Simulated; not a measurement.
# GeCsI3, a composed functional: a self-consistent calculation at fixed positions

Program: an electronic-structure code (development build), plane waves with its own PAW datasets. The cell is a known structure type with other elements put in, at an estimated volume, with no exact symmetry. It was generated, and needn't be a real material.

## Input

Lengths are in Å, energies in eV and positions fractional. Keys for the starting density, mixing and convergence are left out.

```yaml
crystal:
  lattice:
    - [6.14171987, 0.11644967, 0.04475414]
    - [0.11644967, 6.31447171, -0.05042178]
    - [0.04475414, -0.05042178, 6.17574883]
  atoms:
    - { symbol: Ge, position: [0.057154, 0.979082, 0.012289] }
    - { symbol: Cs, position: [0.496334, 0.529847, 0.482506] }
    - { symbol: I, position: [0.505372, 0.017372, 0.003245] }
    - { symbol: I, position: [0.000689, 0.587798, 0.025996] }
    - { symbol: I, position: [0.100503, 0.977964, 0.482945] }
kpoints:
  mp_grid: { grid: [2, 2, 2], shift: [0, 0, 0] }
magnetization:
  spin_polarized: false
scf:
  occupations: { method: fermi_dirac }
hamiltonian:
  pseudopotentials: { kind: paw }
  xc:
    exchange: pbe
    correlation: pbe
    exx: { coeff: 0.356, omega: 0.138 }
basis:
  ecutwfc: 420
```

## Result

The hybrid ran on the mesh above. Its free energy and density were then corrected to a 3×3×3 mesh, by adding the change that a PBE run showed between the two meshes.

- Free energy: -32536.9212 eV per cell, -6507.3842 eV per atom (its zero depends on the PAW datasets)
- Valence electrons: 74
- k-points at the start of the run: 8
- Spin: not polarised

Electrons near each atom are the smooth valence density's integral over a sphere (radii in Å: Ge 1.40, Cs 1.40, I 1.40). The spheres may overlap, only waves up to 11 Å⁻¹ are summed, and the values aren't ionic charges.

| Atom | Electrons |
|---|---|
| Ge 1 | 12.55 |
| Cs 2 | 6.68 |
| I 3 | 15.10 |
| I 4 | 15.17 |
| I 5 | 15.13 |

Long-wave Fourier components of the smooth valence density, as its integral over the cell times exp(-iG·r), in electrons:

| h k l | d, Å | Re | Im |
|---|---|---|---|
| 0 1 0 | 6.311 | 22.8 | 11.1 |
| 0 0 1 | 6.175 | 20.5 | -5.98 |
| 1 0 0 | 6.138 | 17.0 | -12.9 |
| 1 1 0 | 4.485 | 3.52 | -0.81 |
| 0 1 -1 | 4.450 | 3.74 | 4.19 |
| 1 0 1 | 4.386 | 3.72 | 1.04 |
| 0 1 1 | 4.377 | 6.74 | 3.87 |
| 1 0 -1 | 4.321 | 6.00 | 7.42 |
| 1 -1 0 | 4.320 | 0.14 | -20.9 |
| 1 1 -1 | 3.630 | -25.7 | 12.1 |
| 1 1 1 | 3.627 | -25.3 | 11.1 |
| 1 -1 1 | 3.576 | -26.5 | -4.67 |
| 1 -1 -1 | 3.504 | -21.7 | -4.24 |
| 0 2 0 | 3.155 | 37.7 | -7.66 |

This state isn't known to be the ground state.
